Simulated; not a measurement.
# Te2Ru, r2SCAN with spin-orbit coupling: a self-consistent calculation at fixed positions

Program: an electronic-structure code (development build), plane waves with its own PAW datasets. The cell is a known structure type with other elements put in, then strained and with its atoms displaced. It was generated, and needn't be a real material.

## Input

Lengths are in Å, energies in eV and positions fractional. Keys for the starting density, mixing and convergence are left out.

```yaml
crystal:
  lattice:
    - [1.92773, 3.440263, 0.019583]
    - [-1.99005, 3.476244, 0.010438]
    - [0.012547, 0.023779, 5.395935]
  atoms:
    - { symbol: Te, position: [0.349471, 0.324289, 0.247687] }
    - { symbol: Te, position: [0.690499, 0.66159, 0.742865] }
    - { symbol: Ru, position: [0.014979, 0.984303, 0.033169] }
kpoints:
  mp_grid: { grid: [5, 5, 4], shift: [0.5, 0.0, 0.5] }
magnetization:
  noncollinear: true
  spin_orbit: true
scf:
  occupations: { method: gaussian, width: 0.2833 }
hamiltonian:
  pseudopotentials: { kind: paw_fr }
  xc: r2scan
basis:
  ecutwfc: 500
```

## Result

- Free energy: -19851.3124 eV per cell, -6617.1041 eV per atom (its zero depends on the PAW datasets)
- Energy extrapolated to zero smearing: -19851.2585 eV per cell
- Valence electrons: 48
- k-points at the start of the run: 50
- Spin: spinor wavefunctions, with every site's spin moment under 0.01 μB

Electrons near each atom are the smooth valence density's integral over a sphere (radii in Å: Te 1.40, Ru 1.40). The spheres may overlap, only waves up to 11 Å⁻¹ are summed, and the values aren't ionic charges.

| Atom | Electrons |
|---|---|
| Te 1 | 14.24 |
| Te 2 | 14.08 |
| Ru 3 | 15.32 |

Long-wave Fourier components of the smooth valence density, as its integral over the cell times exp(-iG·r), in electrons:

| h k l | d, Å | Re | Im |
|---|---|---|---|
| 0 0 1 | 5.396 | 12.8 | -2.81 |
| 1 1 0 | 3.458 | -0.18 | 0.95 |
| 0 1 0 | 3.435 | 0.62 | 0.64 |
| 1 0 0 | 3.382 | 0.90 | 0.25 |
| 1 1 1 | 2.923 | 24.8 | -2.70 |
| 1 1 -1 | 2.900 | -5.99 | 3.71 |
| 0 1 1 | 2.898 | -6.34 | -2.21 |
| 0 1 -1 | 2.898 | 24.9 | 3.07 |
| 1 0 1 | 2.877 | -6.76 | -1.29 |
| 1 0 -1 | 2.855 | 24.8 | -1.39 |
| 0 0 2 | 2.698 | -8.98 | -4.57 |
| 1 1 2 | 2.136 | 12.4 | -2.75 |
| 0 1 2 | 2.122 | 12.7 | -1.28 |
| 0 1 -2 | 2.122 | 11.5 | 3.06 |

This state isn't known to be the ground state.
